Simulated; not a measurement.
# K2PdF4, revPBE: a self-consistent calculation at fixed positions

Program: an electronic-structure code (development build), plane waves with its own PAW datasets. The cell is a known structure type with other elements put in, then strained and with its atoms displaced. It was generated, and needn't be a real material.

## Input

Lengths are in Å, energies in eV and positions fractional. Keys for the starting density, mixing and convergence are left out.

```yaml
crystal:
  lattice:
    - [-0.031425, 3.981461, 0.153919]
    - [3.920722, -0.031425, 0.055902]
    - [1.853489, 1.724022, -6.621641]
  atoms:
    - { symbol: K, position: [0.364554, 0.381088, 0.258903] }
    - { symbol: K, position: [0.620416, 0.655027, 0.700958] }
    - { symbol: Pd, position: [0.011571, 0.00299, 0.000293] }
    - { symbol: F, position: [0.488191, 0.052266, 0.029311] }
    - { symbol: F, position: [0.01247, 0.513556, 0.010338] }
    - { symbol: F, position: [0.093763, 0.155233, 0.737459] }
    - { symbol: F, position: [0.848222, 0.852747, 0.303912] }
kpoints:
  mp_grid: { grid: [5, 5, 3], shift: [0.0, 0.0, 0.0] }
magnetization:
  spin_polarized: false
scf:
  occupations: { method: fermi_dirac }
  lower_state_search: "off"
hamiltonian:
  pseudopotentials: { kind: paw }
  xc: revpbe
basis:
  ecutwfc: 420
```

## Result

- Free energy: -13299.6610 eV per cell, -1899.9516 eV per atom (its zero depends on the PAW datasets)
- Energy extrapolated to zero smearing: -13299.6293 eV per cell
- Valence electrons: 64
- k-points at the start of the run: 38
- Spin: not polarised

Electrons near each atom are the smooth valence density's integral over a sphere (radii in Å: K 1.40, Pd 1.40, F 0.96). The spheres may overlap, only waves up to 11 Å⁻¹ are summed, and the values aren't ionic charges.

| Atom | Electrons |
|---|---|
| K 1 | 7.95 |
| K 2 | 7.85 |
| Pd 3 | 18.41 |
| F 4 | 6.81 |
| F 5 | 6.84 |
| F 6 | 6.85 |
| F 7 | 6.72 |

Long-wave Fourier components of the smooth valence density, as its integral over the cell times exp(-iG·r), in electrons:

| h k l | d, Å | Re | Im |
|---|---|---|---|
| 0 0 1 | 6.710 | 24.1 | -1.78 |
| 1 0 0 | 3.891 | 13.7 | -0.71 |
| 0 1 0 | 3.791 | 12.4 | -0.97 |
| 0 1 1 | 3.733 | 13.2 | -3.71 |
| 1 0 1 | 3.732 | 12.8 | -2.06 |
| 0 0 2 | 3.355 | 3.32 | -2.69 |
| 1 0 -1 | 3.090 | 11.7 | -5.92 |
| 0 1 -1 | 2.991 | 9.96 | -4.03 |
| 0 1 2 | 2.907 | 9.77 | 1.27 |
| 1 0 2 | 2.864 | 9.58 | 2.98 |
| 1 -1 0 | 2.815 | 20.5 | 0.98 |
| 1 1 1 | 2.766 | 20.8 | 3.26 |
| 1 -1 -1 | 2.627 | -0.45 | -3.87 |
| 1 1 0 | 2.626 | -2.02 | 1.00 |

This state isn't known to be the ground state.
